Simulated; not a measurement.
# Pr4Rb2Be10, r2SCAN: a self-consistent calculation at fixed positions

Program: an electronic-structure code (development build), plane waves with its own PAW datasets. The cell is a known structure type with other elements put in, at an estimated volume. It was generated, and needn't be a real material.

## Input

Lengths are in Å, energies in eV and positions fractional. Keys for the starting density, mixing and convergence are left out.

```yaml
crystal:
  lattice:
    - [4.33136, 0.0, 0.0]
    - [2.16568, -8.015087, 0.0]
    - [0.0, 0.0, -8.78224]
  atoms:
    - { symbol: Pr, position: [0.79501, 0.40998, 0.75] }
    - { symbol: Pr, position: [0.20499, 0.59002, 0.25] }
    - { symbol: Pr, position: [0.0, 0.0, 0.0] }
    - { symbol: Pr, position: [0.0, 0.0, 0.5] }
    - { symbol: Rb, position: [0.44456, 0.11088, 0.75] }
    - { symbol: Rb, position: [0.55544, 0.88912, 0.25] }
    - { symbol: Be, position: [0.18568, 0.62864, 0.89143] }
    - { symbol: Be, position: [0.81432, 0.37136, 0.39143] }
    - { symbol: Be, position: [0.81432, 0.37136, 0.10857] }
    - { symbol: Be, position: [0.18568, 0.62864, 0.60857] }
    - { symbol: Be, position: [0.34375, 0.3125, 0.98334] }
    - { symbol: Be, position: [0.65625, 0.6875, 0.48334] }
    - { symbol: Be, position: [0.65625, 0.6875, 0.01666] }
    - { symbol: Be, position: [0.34375, 0.3125, 0.51666] }
    - { symbol: Be, position: [0.6043, 0.7914, 0.75] }
    - { symbol: Be, position: [0.3957, 0.2086, 0.25] }
kpoints:
  mp_grid: { grid: [4, 3, 2], shift: [0.5, 0.0, 0.5] }
magnetization:
  spin_polarized: false
scf:
  occupations: { method: fermi_dirac }
  lower_state_search: standard
hamiltonian:
  pseudopotentials: { kind: paw }
  xc: r2scan
basis:
  ecutwfc: 500
```

## Result

- Free energy: -35266.6530 eV per cell, -2204.1658 eV per atom (its zero depends on the PAW datasets)
- Energy extrapolated to zero smearing: -35265.9460 eV per cell
- Valence electrons: 90
- k-points at the start of the run: 6
- Spin: not polarised

Electrons near each atom are the smooth valence density's integral over a sphere (radii in Å: Pr 1.40, Rb 1.40, Be 1.31). The spheres may overlap, only waves up to 11 Å⁻¹ are summed, and the values aren't ionic charges.

| Atom | Electrons |
|---|---|
| Pr 1 | 10.42 |
| Pr 2 | 10.42 |
| Pr 3 | 10.42 |
| Pr 4 | 10.42 |
| Rb 5 | 7.76 |
| Rb 6 | 7.76 |
| Be 7 | 1.54 |
| Be 8 | 1.54 |
| Be 9 | 1.54 |
| Be 10 | 1.54 |
| Be 11 | 1.64 |
| Be 12 | 1.64 |
| Be 13 | 1.64 |
| Be 14 | 1.64 |
| Be 15 | 1.51 |
| Be 16 | 1.51 |

Long-wave Fourier components of the smooth valence density, as its integral over the cell times exp(-iG·r), in electrons:

| h k l | d, Å | Re | Im |
|---|---|---|---|
| 0 1 0 | 8.015 | 8.99 | 0.00 |
| 0 1 1 | 5.920 | 15.0 | 0.00 |
| 0 1 -1 | 5.920 | -15.0 | 0.00 |
| 0 0 2 | 4.391 | -8.55 | 0.00 |
| 1 0 0 | 4.181 | 7.49 | 0.00 |
| 1 1 0 | 4.181 | 7.49 | 0.00 |
| 0 2 0 | 4.008 | 19.1 | 0.00 |
| 0 1 2 | 3.851 | 17.0 | 0.00 |
| 0 1 -2 | 3.851 | 17.0 | 0.00 |
| 1 0 1 | 3.775 | -9.12 | 0.00 |
| 1 0 -1 | 3.775 | 9.12 | 0.00 |
| 1 1 1 | 3.775 | 9.12 | 0.00 |
| 1 1 -1 | 3.775 | -9.12 | 0.00 |
| 0 2 1 | 3.646 | -1.98 | 0.00 |

This state isn't known to be the ground state.
